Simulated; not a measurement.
# S2YbNa, PBE +U with spin-orbit coupling: a self-consistent calculation at fixed positions

Program: an electronic-structure code (development build), plane waves with its own PAW datasets. The cell is strained, with displaced atoms. It was generated, and needn't be a real material.

## Input

Lengths are in Å, energies in eV and positions fractional. Keys for the starting density, mixing and convergence are left out.

```yaml
crystal:
  lattice:
    - [3.888755, 0.006171, 0.004979]
    - [-1.939033, 3.374019, 0.006464]
    - [-1.934106, 1.140244, 6.667443]
  atoms:
    - { symbol: S, position: [0.25792, 0.751977, 0.77209] }
    - { symbol: S, position: [0.702419, 0.228122, 0.215112] }
    - { symbol: Yb, position: [0.994859, 0.997946, 0.004467], spin: 1, spin_axis: [0.44845, -0.84839, -0.28131] }
    - { symbol: Na, position: [0.511478, 0.4985, 0.511523] }
kpoints:
  mp_grid: { grid: [5, 5, 3], shift: [0.5, 0.0, 0.5] }
magnetization:
  noncollinear: true
  spin_orbit: true
scf:
  occupations: { method: fermi_dirac, width: 0.0833 }
hamiltonian:
  pseudopotentials: { kind: paw_fr }
  xc: pbe
  hubbard:
    projectors: all-electron-ortho-atomic
    sites: [{ species: Yb, l: f, u_eff: 4.56 }]
basis:
  ecutwfc: 420
```

## Result

- Free energy: -17107.5147 eV per cell, -4276.8787 eV per atom (its zero depends on the PAW datasets)
- Energy extrapolated to zero smearing: -17107.5082 eV per cell
- Valence electrons: 45
- k-points at the start of the run: 75
- Spin: spinor wavefunctions
- Total spin moment of the cell: about (0.0, 0.0, -0.1) μB

Electrons near each atom are the smooth valence density's integral over a sphere (radii in Å: S 1.32, Yb 1.40, Na 1.40). The spheres may overlap, only waves up to 11 Å⁻¹ are summed, and the values aren't ionic charges. The spin moments are the program's own, under a smooth weight round each atom that overlaps its neighbours', so an atom can show some of a neighbour's spin and they needn't add up to the total.

| Atom | Electrons | Spin moment (x, y, z), μB |
|---|---|---|
| S 1 | 5.41 | 0.00, 0.00, -0.01 |
| S 2 | 5.45 | 0.00, 0.00, -0.01 |
| Yb 3 | 21.94 | 0.00, -0.01, -0.05 |
| Na 4 | 8.26 | 0.00, 0.00, 0.00 |

Eigenvalues of the Hubbard occupation matrices (spin and orbital together):

- Yb 3 4f: 0.09 1.00 1.00 1.00 1.00 1.00 1.00 1.00 1.00 1.00 1.00 1.00 1.00 1.00

Long-wave Fourier components of the smooth valence density, as its integral over the cell times exp(-iG·r), in electrons:

| h k l | d, Å | Re | Im |
|---|---|---|---|
| 0 0 1 | 6.667 | 15.3 | 0.08 |
| 0 0 2 | 3.333 | 18.1 | -2.46 |
| 1 0 0 | 3.330 | 9.17 | 0.92 |
| 0 1 0 | 3.327 | 10.8 | 0.18 |
| 1 -1 -1 | 3.319 | 9.72 | 0.86 |
| 0 1 1 | 3.205 | 17.9 | -1.30 |
| 1 0 -1 | 3.193 | 17.7 | 0.51 |
| 1 -1 0 | 3.189 | 17.7 | -0.61 |
| 1 0 1 | 2.804 | 26.3 | -0.13 |
| 1 -1 -2 | 2.792 | 26.5 | 1.49 |
| 0 1 -1 | 2.792 | 26.6 | 1.27 |
| 0 1 2 | 2.587 | 6.87 | -0.04 |
| 1 -1 1 | 2.575 | 7.44 | 0.72 |
| 1 0 -2 | 2.573 | 7.68 | 0.80 |

This state isn't known to be the ground state.
